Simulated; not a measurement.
# Te4Sc4, PBE: a self-consistent calculation at fixed positions

Program: an electronic-structure code (development build), plane waves with its own PAW datasets. The cell is a slab in vacuum. It was generated, and needn't be a real material.

## Input

Lengths are in Å, energies in eV and positions fractional. Keys for the starting density, mixing and convergence are left out.

```yaml
crystal:
  lattice:
    - [6.985084, 0.0, 0.0]
    - [-0.036598, 13.614928, 0.0]
    - [0.0, 0.0, 15.90825308]
  atoms:
    - { symbol: Te, position: [0.384345, 0.272293, 0.50104685] }
    - { symbol: Te, position: [0.103003, 0.757319, 0.51650044] }
    - { symbol: Te, position: [0.765511, 0.98582, 0.49543328] }
    - { symbol: Te, position: [0.720493, 0.50607, 0.48349956] }
    - { symbol: Sc, position: [0.43143, 0.615942, 0.50506907] }
    - { symbol: Sc, position: [0.086111, 0.129189, 0.50575441] }
    - { symbol: Sc, position: [0.394274, 0.877193, 0.50128946] }
    - { symbol: Sc, position: [0.061053, 0.375651, 0.50321182] }
kpoints:
  mp_grid: { grid: [3, 2, 1], shift: [0.5, 0.5, 0.0] }
magnetization:
  spin_polarized: false
scf:
  occupations: { method: fermi_dirac }
hamiltonian:
  pseudopotentials: { kind: paw }
  xc: pbe
basis:
  ecutwfc: 420
efield:
  axis: 3
  dipole_correction: true
  amplitude: -0.058
```

## Result

- Free energy: -36460.9060 eV per cell, -4557.6132 eV per atom (its zero depends on the PAW datasets)
- Energy extrapolated to zero smearing: -36460.7543 eV per cell
- Valence electrons: 108
- k-points at the start of the run: 3
- Spin: not polarised

Electrons near each atom are the smooth valence density's integral over a sphere (radii in Å: Te 1.40, Sc 1.40). The spheres may overlap, only waves up to 11 Å⁻¹ are summed, and the values aren't ionic charges.

| Atom | Electrons |
|---|---|
| Te 1 | 14.14 |
| Te 2 | 14.14 |
| Te 3 | 14.07 |
| Te 4 | 14.20 |
| Sc 5 | 9.39 |
| Sc 6 | 9.27 |
| Sc 7 | 9.35 |
| Sc 8 | 9.35 |

Long-wave Fourier components of the smooth valence density, as its integral over the cell times exp(-iG·r), in electrons:

| h k l | d, Å | Re | Im |
|---|---|---|---|
| 0 0 1 | 15.908 | -105 | 0.69 |
| 0 1 0 | 13.615 | -2.00 | 1.44 |
| 0 1 1 | 10.344 | 0.64 | -0.17 |
| 0 1 -1 | 10.344 | 3.15 | -2.47 |
| 0 0 2 | 7.954 | 97.6 | -1.28 |
| 1 0 0 | 6.985 | 0.29 | -7.73 |
| 0 1 2 | 6.868 | 0.72 | -1.13 |
| 0 1 -2 | 6.868 | -3.92 | 3.12 |
| 0 2 0 | 6.808 | 1.13 | 6.77 |
| 1 0 1 | 6.396 | 3.00 | 9.12 |
| 1 0 -1 | 6.396 | -3.48 | 6.21 |
| 0 2 1 | 6.258 | -0.98 | -10.0 |
| 0 2 -1 | 6.258 | -1.24 | -3.24 |
| 1 -1 0 | 6.222 | 8.30 | -0.41 |

This state isn't known to be the ground state.
